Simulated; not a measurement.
# Er2P2O8Ge, PBE: a self-consistent calculation at fixed positions

Program: an electronic-structure code (development build), plane waves with its own PAW datasets. The cell is a crystal's, with a point defect. It was generated, and needn't be a real material.

## Input

Lengths are in Å, energies in eV and positions fractional. Keys for the starting density, mixing and convergence are left out.

```yaml
crystal:
  lattice:
    - [-3.626759, 3.658884, 3.220903]
    - [3.643102, -3.641698, 3.219939]
    - [3.659435, 3.674374, -3.201269]
  atoms:
    - { symbol: Er, position: [0.874114, 0.133979, 0.752482], spin: 3.0 }
    - { symbol: Er, position: [0.131772, 0.87798, 0.25569], spin: 3.0 }
    - { symbol: P, position: [0.642908, 0.385665, 0.250247] }
    - { symbol: P, position: [0.375719, 0.606658, 0.723359] }
    - { symbol: O, position: [0.319382, 0.229335, 0.093159] }
    - { symbol: O, position: [0.212525, 0.647582, 0.916752] }
    - { symbol: O, position: [0.64345, 0.227232, 0.422736] }
    - { symbol: O, position: [0.227763, 0.280906, 0.585351] }
    - { symbol: O, position: [0.707816, 0.788928, 0.934555] }
    - { symbol: O, position: [0.765707, 0.704988, 0.423983] }
    - { symbol: O, position: [0.361985, 0.78403, 0.601838] }
    - { symbol: O, position: [0.775705, 0.354366, 0.087043] }
    - { symbol: Ge, position: [0.248855, 0.916729, 0.792153] }
kpoints:
  mp_grid: { grid: [4, 4, 4], shift: [0.5, 0.0, 0.5] }
magnetization:
  spin_polarized: true
scf:
  occupations: { method: fermi_dirac }
hamiltonian:
  pseudopotentials: { kind: paw }
  xc: pbe
basis:
  ecutwfc: 420
```

## Result

- Free energy: -34526.1181 eV per cell, -2655.8552 eV per atom (its zero depends on the PAW datasets)
- Energy extrapolated to zero smearing: -34525.9334 eV per cell
- Valence electrons: 116
- k-points at the start of the run: 32
- Spin: collinear
- Total spin moment of the cell: about 4.1 μB

Electrons near each atom are the smooth valence density's integral over a sphere (radii in Å: Er 1.40, P 1.39, O 0.95, Ge 1.40). The spheres may overlap, only waves up to 11 Å⁻¹ are summed, and the values aren't ionic charges. The spin moments are the program's own, from other spheres that don't overlap.

| Atom | Electrons | Spin moment, μB |
|---|---|---|
| Er 1 | 19.93 | 2.23 |
| Er 2 | 19.98 | 2.21 |
| P 3 | 9.34 | 0.00 |
| P 4 | 8.47 | 0.00 |
| O 5 | 5.90 | -0.01 |
| O 6 | 5.76 | -0.01 |
| O 7 | 5.81 | 0.00 |
| O 8 | 5.80 | -0.01 |
| O 9 | 5.73 | 0.00 |
| O 10 | 5.80 | -0.01 |
| O 11 | 6.13 | -0.01 |
| O 12 | 5.96 | -0.01 |
| Ge 13 | 14.15 | -0.03 |

Long-wave Fourier components of the smooth valence density, as its integral over the cell times exp(-iG·r), in electrons:

| h k l | d, Å | Re | Im |
|---|---|---|---|
| 0 0 1 | 5.197 | 2.40 | 11.5 |
| 1 -1 0 | 5.151 | -6.74 | -11.7 |
| 1 0 0 | 4.852 | 13.9 | -11.1 |
| 0 1 0 | 4.843 | 25.5 | 4.42 |
| 0 1 -1 | 4.827 | -6.99 | -7.97 |
| 1 0 -1 | 4.818 | 3.51 | -2.95 |
| 1 -1 1 | 3.667 | -39.2 | -7.58 |
| 1 -1 -1 | 3.651 | 34.2 | 4.52 |
| 1 1 -1 | 3.220 | -7.27 | -5.77 |
| 1 0 1 | 2.937 | 1.49 | -0.78 |
| 0 1 1 | 2.931 | 5.62 | 9.07 |
| 0 1 -2 | 2.920 | -11.7 | -8.10 |
| 2 -1 0 | 2.915 | -20.3 | 5.05 |
| 1 0 -2 | 2.915 | -12.7 | 8.28 |

This state isn't known to be the ground state. An open f shell has many self-consistent states, and a run often ends in a higher one.
